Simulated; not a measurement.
# O2Sb4Ba4Cu4, a composed functional: a self-consistent calculation at fixed positions

Program: an electronic-structure code (development build), plane waves with its own PAW datasets. The cell is a known structure type with other elements put in, at an estimated volume. It was generated, and needn't be a real material.

## Input

Lengths are in Å, energies in eV and positions fractional. Keys for the starting density, mixing and convergence are left out.

```yaml
crystal:
  lattice:
    - [4.684781, 0.0, 0.0]
    - [-2.34239, 4.05714, 0.0]
    - [0.0, 0.0, 19.932698]
  atoms:
    - { symbol: O, position: [0.3333, 0.6667, 0.75] }
    - { symbol: O, position: [0.6666, 0.3333, 0.25] }
    - { symbol: Sb, position: [0.3333, 0.6667, 0.3873] }
    - { symbol: Sb, position: [0.6666, 0.3333, 0.8873] }
    - { symbol: Sb, position: [0.3333, 0.6667, 0.1127] }
    - { symbol: Sb, position: [0.6667, 0.3334, 0.6127] }
    - { symbol: Ba, position: [0.0, 0.0, 0.25] }
    - { symbol: Ba, position: [0.0, 0.0, 0.75] }
    - { symbol: Ba, position: [0.0, 0.0, 0.0] }
    - { symbol: Ba, position: [0.0, 0.0, 0.5] }
    - { symbol: Cu, position: [0.3333, 0.6667, 0.6495] }
    - { symbol: Cu, position: [0.6666, 0.3333, 0.1495] }
    - { symbol: Cu, position: [0.3333, 0.6667, 0.8505] }
    - { symbol: Cu, position: [0.6667, 0.3334, 0.3505] }
kpoints:
  mp_grid: { grid: [5, 5, 1], shift: [0.0, 0.0, 0.0] }
magnetization:
  spin_polarized: false
scf:
  occupations: { method: fermi_dirac, width: 0.0269 }
  lower_state_search: "off"
hamiltonian:
  pseudopotentials: { kind: paw }
  xc: { exchange: { b88: 0.79, pbe: 0.21 }, correlation: lda }
basis:
  ecutwfc: 420
```

## Result

- Free energy: -78182.5161 eV per cell, -5584.4654 eV per atom (its zero depends on the PAW datasets)
- Energy extrapolated to zero smearing: -78182.5045 eV per cell
- Valence electrons: 188
- k-points at the start of the run: 13
- Spin: not polarised

Electrons near each atom are the smooth valence density's integral over a sphere (radii in Å: O 0.95, Sb 1.40, Ba 1.40, Cu 1.40). The spheres may overlap, only waves up to 11 Å⁻¹ are summed, and the values aren't ionic charges.

| Atom | Electrons |
|---|---|
| O 1 | 5.64 |
| O 2 | 5.64 |
| Sb 3 | 13.16 |
| Sb 4 | 13.16 |
| Sb 5 | 13.16 |
| Sb 6 | 13.16 |
| Ba 7 | 7.37 |
| Ba 8 | 7.37 |
| Ba 9 | 7.38 |
| Ba 10 | 7.38 |
| Cu 11 | 18.45 |
| Cu 12 | 18.45 |
| Cu 13 | 18.45 |
| Cu 14 | 18.45 |

Long-wave Fourier components of the smooth valence density, as its integral over the cell times exp(-iG·r), in electrons:

| h k l | d, Å | Re | Im |
|---|---|---|---|
| 0 0 2 | 9.966 | -25.5 | 0.00 |
| 0 0 4 | 4.983 | -65.2 | 0.00 |
| 0 1 0 | 4.057 | -38.7 | 0.01 |
| 1 0 0 | 4.057 | -38.7 | -0.01 |
| 1 -1 0 | 4.057 | -38.7 | -0.02 |
| 0 1 1 | 3.976 | -29.7 | 0.00 |
| 0 1 -1 | 3.976 | 29.7 | -0.01 |
| 1 0 1 | 3.976 | 29.6 | 0.00 |
| 1 0 -1 | 3.976 | -29.7 | -0.01 |
| 1 -1 1 | 3.976 | -29.7 | -0.01 |
| 1 -1 -1 | 3.976 | 29.7 | 0.01 |
| 0 1 2 | 3.758 | 11.3 | 0.00 |
| 0 1 -2 | 3.758 | 11.3 | 0.00 |
| 1 0 2 | 3.758 | 11.3 | 0.01 |

This state isn't known to be the ground state.
